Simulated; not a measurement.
# Y4F4S4, PBE: a self-consistent calculation at fixed positions

Program: an electronic-structure code (development build), plane waves with its own PAW datasets. The cell is strained, with displaced atoms. It was generated, and needn't be a real material.

## Input

Lengths are in Å, energies in eV and positions fractional. Keys for the starting density, mixing and convergence are left out.

```yaml
crystal:
  lattice:
    - [4.181496, -0.063915, -0.009664]
    - [-2.1461, 3.517487, -0.03755]
    - [-0.039763, -0.201368, 17.212972]
  atoms:
    - { symbol: "Y", position: [0.322835, 0.671059, 0.247445] }
    - { symbol: "Y", position: [0.688778, 0.338629, 0.745658] }
    - { symbol: F, position: [0.34175, 0.678648, 0.750319] }
    - { symbol: F, position: [0.642286, 0.332505, 0.25354] }
    - { symbol: S, position: [0.346201, 0.65387, 0.085677] }
    - { symbol: S, position: [0.684057, 0.350084, 0.588203] }
    - { symbol: S, position: [0.323767, 0.682254, 0.417509] }
    - { symbol: S, position: [0.681522, 0.357949, 0.914576] }
    - { symbol: F, position: [0.004481, 0.985815, 0.251027] }
    - { symbol: F, position: [0.996345, 0.981969, 0.743763] }
    - { symbol: "Y", position: [0.984663, 0.989184, 0.001519] }
    - { symbol: "Y", position: [0.991427, 0.002944, 0.496155] }
kpoints:
  mp_grid: { grid: [5, 5, 1], shift: [0.0, 0.5, 0.5] }
magnetization:
  spin_polarized: false
scf:
  occupations: { method: fermi_dirac }
  lower_state_search: "off"
hamiltonian:
  pseudopotentials: { kind: paw }
  xc: pbe
basis:
  ecutwfc: 420
```

## Result

- Free energy: -22260.5709 eV per cell, -1855.0476 eV per atom (its zero depends on the PAW datasets)
- Energy extrapolated to zero smearing: -22260.5709 eV per cell
- Valence electrons: 96
- k-points at the start of the run: 13
- Spin: not polarised

Electrons near each atom are the smooth valence density's integral over a sphere (radii in Å: Y 1.40, F 0.96, S 1.32). The spheres may overlap, only waves up to 11 Å⁻¹ are summed, and the values aren't ionic charges.

| Atom | Electrons |
|---|---|
| Y 1 | 8.69 |
| Y 2 | 8.73 |
| F 3 | 6.74 |
| F 4 | 6.74 |
| S 5 | 5.42 |
| S 6 | 5.38 |
| S 7 | 5.42 |
| S 8 | 5.38 |
| F 9 | 6.74 |
| F 10 | 6.74 |
| Y 11 | 8.79 |
| Y 12 | 8.77 |

Long-wave Fourier components of the smooth valence density, as its integral over the cell times exp(-iG·r), in electrons:

| h k l | d, Å | Re | Im |
|---|---|---|---|
| 0 0 1 | 17.209 | -0.58 | -0.16 |
| 0 0 2 | 8.604 | -16.7 | -0.88 |
| 0 0 3 | 5.736 | 1.59 | -0.80 |
| 0 0 4 | 4.302 | 44.4 | 2.22 |
| 1 -1 0 | 3.635 | 4.96 | -1.20 |
| 1 -1 1 | 3.562 | 6.22 | -0.73 |
| 1 -1 -1 | 3.551 | -4.47 | 1.60 |
| 1 0 0 | 3.536 | 5.81 | 1.10 |
| 0 1 0 | 3.483 | 4.84 | 2.40 |
| 1 0 -1 | 3.475 | 7.20 | -0.84 |
| 1 0 1 | 3.452 | -8.25 | 1.14 |
| 0 0 5 | 3.442 | -2.27 | -1.60 |
| 0 1 -1 | 3.430 | -6.03 | 1.23 |
| 0 1 1 | 3.398 | 4.41 | 0.01 |

This state isn't known to be the ground state.
